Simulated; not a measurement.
# In10Co2Ho2, PBE: a self-consistent calculation at fixed positions

Program: an electronic-structure code (development build), plane waves with its own PAW datasets. The cell is strained, with displaced atoms. It was generated, and needn't be a real material.

## Input

Lengths are in Å, energies in eV and positions fractional. Keys for the starting density, mixing and convergence are left out.

```yaml
crystal:
  lattice:
    - [4.422577, -0.185308, -7.574304]
    - [0.068904, 4.371109, 0.155972]
    - [4.583446, 0.323117, 7.673004]
  atoms:
    - { symbol: In, position: [0.330128, 0.478687, 0.66086] }
    - { symbol: In, position: [0.809209, 0.478522, 0.132956] }
    - { symbol: In, position: [0.060824, 0.983905, 0.393697] }
    - { symbol: In, position: [0.619789, 0.983606, 0.904516] }
    - { symbol: In, position: [0.149199, 0.537083, 0.827206] }
    - { symbol: In, position: [0.666811, 0.478331, 0.346978] }
    - { symbol: In, position: [0.429039, 0.965675, 0.119688] }
    - { symbol: In, position: [0.889158, 0.035999, 0.58606] }
    - { symbol: Co, position: [0.257484, 0.017924, 0.746227] }
    - { symbol: Co, position: [0.743749, 0.981715, 0.251232] }
    - { symbol: In, position: [0.262728, 0.511759, 0.294341] }
    - { symbol: In, position: [0.741773, 0.542845, 0.735499] }
    - { symbol: Ho, position: [0.983026, 0.963645, 0.99903] }
    - { symbol: Ho, position: [0.515983, 0.024871, 0.52166] }
kpoints:
  mp_grid: { grid: [3, 4, 3], shift: [0.5, 0.0, 0.5] }
magnetization:
  spin_polarized: false
scf:
  occupations: { method: fermi_dirac }
  lower_state_search: "off"
hamiltonian:
  pseudopotentials: { kind: paw }
  xc: pbe
basis:
  ecutwfc: 420
```

## Result

- Free energy: -88865.3217 eV per cell, -6347.5230 eV per atom (its zero depends on the PAW datasets)
- Energy extrapolated to zero smearing: -88864.6049 eV per cell
- Valence electrons: 206
- k-points at the start of the run: 19
- Spin: not polarised

Electrons near each atom are the smooth valence density's integral over a sphere (radii in Å: In 1.40, Co 1.39, Ho 1.40). The spheres may overlap, only waves up to 11 Å⁻¹ are summed, and the values aren't ionic charges.

| Atom | Electrons |
|---|---|
| In 1 | 11.71 |
| In 2 | 11.68 |
| In 3 | 11.59 |
| In 4 | 11.63 |
| In 5 | 11.59 |
| In 6 | 11.71 |
| In 7 | 11.54 |
| In 8 | 11.63 |
| Co 9 | 16.83 |
| Co 10 | 17.07 |
| In 11 | 11.51 |
| In 12 | 11.62 |
| Ho 13 | 19.03 |
| Ho 14 | 19.12 |

Long-wave Fourier components of the smooth valence density, as its integral over the cell times exp(-iG·r), in electrons:

| h k l | d, Å | Re | Im |
|---|---|---|---|
| 0 0 1 | 7.816 | -5.29 | 2.56 |
| 1 0 0 | 7.681 | -2.55 | 11.5 |
| 1 0 -1 | 7.609 | -8.07 | 4.08 |
| 1 0 1 | 4.501 | 43.9 | 4.98 |
| 1 0 -2 | 4.457 | 0.60 | 1.00 |
| 2 0 -1 | 4.382 | 0.28 | 4.66 |
| 0 1 0 | 4.362 | 42.6 | 4.73 |
| 0 1 1 | 3.912 | 3.22 | 9.26 |
| 0 0 2 | 3.908 | -17.1 | -2.33 |
| 1 -1 -1 | 3.901 | -12.6 | -3.02 |
| 2 0 0 | 3.840 | -19.9 | -1.10 |
| 1 -1 0 | 3.808 | 1.05 | 2.30 |
| 2 0 -2 | 3.804 | 28.2 | 5.65 |
| 1 1 0 | 3.779 | 0.19 | 11.6 |

This state isn't known to be the ground state.
